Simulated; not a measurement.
# In4As4Ca2, a composed functional: a self-consistent calculation at fixed positions

Program: an electronic-structure code (development build), plane waves with its own PAW datasets. The cell is strained, with displaced atoms. It was generated, and needn't be a real material.

## Input

Lengths are in Å, energies in eV and positions fractional. Keys for the starting density, mixing and convergence are left out.

```yaml
crystal:
  lattice:
    - [4.414297, 0.002389, -0.040668]
    - [-2.20508, 3.532012, -0.12892]
    - [-0.173782, -0.736456, 18.094937]
  atoms:
    - { symbol: In, position: [0.318289, 0.665999, 0.177971] }
    - { symbol: In, position: [0.672439, 0.341667, 0.672406] }
    - { symbol: In, position: [0.336997, 0.657717, 0.320637] }
    - { symbol: In, position: [0.673716, 0.350488, 0.825188] }
    - { symbol: As, position: [0.32618, 0.651765, 0.601738] }
    - { symbol: As, position: [0.641504, 0.312533, 0.104151] }
    - { symbol: As, position: [0.318793, 0.674428, 0.898139] }
    - { symbol: As, position: [0.68186, 0.361364, 0.390365] }
    - { symbol: Ca, position: [0.004225, 0.020262, 0.001743] }
    - { symbol: Ca, position: [0.010339, 0.964031, 0.498194] }
kpoints:
  mp_grid: { grid: [5, 5, 1], shift: [0.5, 0.5, 0.0] }
magnetization:
  spin_polarized: false
scf:
  occupations: { method: fermi_dirac }
  lower_state_search: "off"
hamiltonian:
  pseudopotentials: { kind: paw }
  xc:
    exchange: { pbe: { weight: 1.0, kappa: 1.26, mu: 0.2254 } }
    correlation: pbe
basis:
  ecutwfc: 420
```

## Result

- Free energy: -45539.1287 eV per cell, -4553.9129 eV per atom (its zero depends on the PAW datasets)
- Energy extrapolated to zero smearing: -45539.1230 eV per cell
- Valence electrons: 132
- k-points at the start of the run: 13
- Spin: not polarised

Electrons near each atom are the smooth valence density's integral over a sphere (radii in Å: In 1.40, As 1.40, Ca 1.40). The spheres may overlap, only waves up to 11 Å⁻¹ are summed, and the values aren't ionic charges.

| Atom | Electrons |
|---|---|
| In 1 | 11.46 |
| In 2 | 11.43 |
| In 3 | 11.49 |
| In 4 | 11.41 |
| As 5 | 14.10 |
| As 6 | 14.07 |
| As 7 | 14.07 |
| As 8 | 14.11 |
| Ca 9 | 8.39 |
| Ca 10 | 8.41 |

Long-wave Fourier components of the smooth valence density, as its integral over the cell times exp(-iG·r), in electrons:

| h k l | d, Å | Re | Im |
|---|---|---|---|
| 0 0 1 | 18.045 | 0.25 | -1.33 |
| 0 0 2 | 9.023 | 3.98 | -0.10 |
| 0 0 3 | 6.015 | 1.22 | 2.54 |
| 0 0 4 | 4.511 | -39.4 | -1.84 |
| 1 -1 0 | 3.741 | -27.3 | -2.91 |
| 1 0 0 | 3.741 | -25.8 | -1.83 |
| 1 0 -1 | 3.707 | 2.43 | -2.73 |
| 1 -1 1 | 3.684 | 1.31 | 1.03 |
| 1 -1 -1 | 3.643 | -5.48 | 1.65 |
| 1 0 1 | 3.620 | -4.79 | 0.13 |
| 0 0 5 | 3.609 | -0.17 | 0.82 |
| 1 0 -2 | 3.531 | 18.4 | -3.59 |
| 0 1 0 | 3.524 | -29.4 | 1.26 |
| 0 1 -1 | 3.514 | 0.80 | -2.43 |

This state isn't known to be the ground state.
